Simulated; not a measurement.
# RbLuO2, LC-ωPBE: a self-consistent calculation at fixed positions

Program: an electronic-structure code (development build), plane waves with its own PAW datasets. The cell is strained, with displaced atoms. It was generated, and needn't be a real material.

## Input

Lengths are in Å, energies in eV and positions fractional. Keys for the starting density, mixing and convergence are left out.

```yaml
crystal:
  lattice:
    - [3.490876, -0.025219, 0.003024]
    - [-1.767278, 2.962861, -0.004055]
    - [0.020238, -1.972344, 6.418249]
  atoms:
    - { symbol: Rb, position: [0.067065, 0.024349, 0.962397] }
    - { symbol: Lu, position: [0.530994, 0.029024, 0.507086] }
    - { symbol: O, position: [0.19376, 0.417621, 0.654979] }
    - { symbol: O, position: [0.78426, 0.641533, 0.345304] }
kpoints:
  mp_grid: { grid: [4, 4, 2], shift: [0, 0, 0] }
magnetization:
  spin_polarized: false
scf:
  occupations: { method: gaussian, width: 0.0369 }
hamiltonian:
  pseudopotentials: { kind: paw }
  xc: lc_wpbe
basis:
  ecutwfc: 420
```

## Result

The hybrid ran on the mesh above. Its free energy and density were then corrected to a 6×6×3 mesh, by adding the change that a PBE run showed between the two meshes.

- Free energy: -19134.3417 eV per cell, -4783.5854 eV per atom (its zero depends on the PAW datasets)
- Valence electrons: 46
- k-points at the start of the run: 20
- Spin: not polarised

Electrons near each atom are the smooth valence density's integral over a sphere (radii in Å: Rb 1.40, Lu 1.40, O 0.95). The spheres may overlap, only waves up to 11 Å⁻¹ are summed, and the values aren't ionic charges.

| Atom | Electrons |
|---|---|
| Rb 1 | 7.52 |
| Lu 2 | 23.23 |
| O 3 | 5.79 |
| O 4 | 5.74 |

Long-wave Fourier components of the smooth valence density, as its integral over the cell times exp(-iG·r), in electrons:

| h k l | d, Å | Re | Im |
|---|---|---|---|
| 0 0 1 | 6.417 | -22.0 | 2.66 |
| 0 0 2 | 3.208 | 18.2 | 0.44 |
| 1 -1 0 | 2.986 | -9.46 | 0.06 |
| 1 0 0 | 2.950 | -10.4 | 1.77 |
| 0 1 -1 | 2.917 | -14.0 | 0.99 |
| 1 -1 1 | 2.887 | 12.1 | -3.33 |
| 1 0 -1 | 2.851 | 11.1 | -5.47 |
| 0 1 0 | 2.819 | 13.4 | -2.35 |
| 1 -1 -1 | 2.558 | 22.7 | 0.05 |
| 1 0 1 | 2.537 | 23.4 | -3.90 |
| 0 1 -2 | 2.517 | 25.0 | -4.59 |
| 1 -1 2 | 2.381 | -6.78 | 3.37 |
| 1 0 -2 | 2.358 | -6.94 | -0.21 |
| 0 1 1 | 2.340 | -4.44 | 2.17 |

This state isn't known to be the ground state.
